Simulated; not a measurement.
# Re2Fe2O8, PBE +U: a self-consistent calculation at fixed positions

Program: an electronic-structure code (development build), plane waves with its own PAW datasets. The cell is a known structure type with other elements put in, at an estimated volume. It was generated, and needn't be a real material.

## Input

Lengths are in Å, energies in eV and positions fractional. Keys for the starting density, mixing and convergence are left out.

```yaml
crystal:
  lattice:
    - [4.78970214, 0.0, 0.0]
    - [0.0, 5.61714374, 0.0]
    - [-0.24417259, 0.0, 5.06119392]
  atoms:
    - { symbol: Re, position: [0.0, 0.16966, 0.25] }
    - { symbol: Re, position: [0.0, 0.83034, 0.75] }
    - { symbol: Fe, position: [0.5, 0.6811, 0.25] }
    - { symbol: Fe, position: [0.5, 0.3189, 0.75] }
    - { symbol: O, position: [0.2078, 0.1056, 0.9375] }
    - { symbol: O, position: [0.7922, 0.1056, 0.5625] }
    - { symbol: O, position: [0.7922, 0.8944, 0.0625] }
    - { symbol: O, position: [0.2078, 0.8944, 0.4375] }
    - { symbol: O, position: [0.2595, 0.3712, 0.3881] }
    - { symbol: O, position: [0.7405, 0.3712, 0.1119] }
    - { symbol: O, position: [0.7405, 0.6288, 0.6119] }
    - { symbol: O, position: [0.2595, 0.6288, 0.8881] }
kpoints:
  mp_grid: { grid: [4, 3, 4], shift: [0.5, 0.0, 0.5] }
magnetization:
  spin_polarized: true
scf:
  occupations: { method: fermi_dirac, width: 0.0338 }
hamiltonian:
  pseudopotentials: { kind: paw }
  xc: pbe
  hubbard: { projectors: atomic, sites: [{ species: Fe, l: d, u_eff: 5.65 }] }
total_charge: -1
basis:
  ecutwfc: 420
```

## Result

- Free energy: -35217.8278 eV per cell, -2934.8190 eV per atom (its zero depends on the PAW datasets)
- Energy extrapolated to zero smearing: -35217.8208 eV per cell
- Valence electrons: 111
- k-points at the start of the run: 24 (the crystal's symmetry wasn't imposed)
- Spin: collinear
- Total spin moment of the cell: about 5.0 μB

Electrons near each atom are the smooth valence density's integral over a sphere (radii in Å: Re 1.40, Fe 1.40, O 0.95). The spheres may overlap, only waves up to 11 Å⁻¹ are summed, and the values aren't ionic charges. The spin moments are the program's own, from other spheres that don't overlap.

| Atom | Electrons | Spin moment, μB |
|---|---|---|
| Re 1 | 14.91 | -0.51 |
| Re 2 | 14.91 | -0.51 |
| Fe 3 | 15.30 | 3.39 |
| Fe 4 | 15.30 | 3.39 |
| O 5 | 5.81 | -0.01 |
| O 6 | 5.81 | -0.01 |
| O 7 | 5.81 | -0.01 |
| O 8 | 5.81 | -0.01 |
| O 9 | 5.80 | -0.05 |
| O 10 | 5.80 | -0.05 |
| O 11 | 5.80 | -0.05 |
| O 12 | 5.80 | -0.05 |

Long-wave Fourier components of the smooth valence density, as its integral over the cell times exp(-iG·r), in electrons:

| h k l | d, Å | Re | Im |
|---|---|---|---|
| 0 1 0 | 5.617 | 2.06 | 0.00 |
| 1 0 0 | 4.784 | -0.16 | 0.00 |
| 0 1 1 | 3.760 | 0.98 | 0.00 |
| 0 1 -1 | 3.760 | -0.98 | 0.00 |
| 1 1 0 | 3.642 | 24.4 | 0.00 |
| 1 -1 0 | 3.642 | 24.4 | 0.00 |
| 1 1 -1 | 3.009 | 33.1 | 0.00 |
| 1 -1 -1 | 3.009 | -33.1 | 0.00 |
| 1 1 1 | 2.906 | -32.1 | 0.00 |
| 1 -1 1 | 2.906 | 32.1 | 0.00 |
| 0 2 0 | 2.809 | -18.8 | 0.00 |
| 0 0 2 | 2.531 | -19.8 | 0.00 |
| 0 2 1 | 2.456 | -10.3 | 0.00 |
| 0 2 -1 | 2.456 | 10.3 | 0.00 |

This state isn't known to be the ground state.
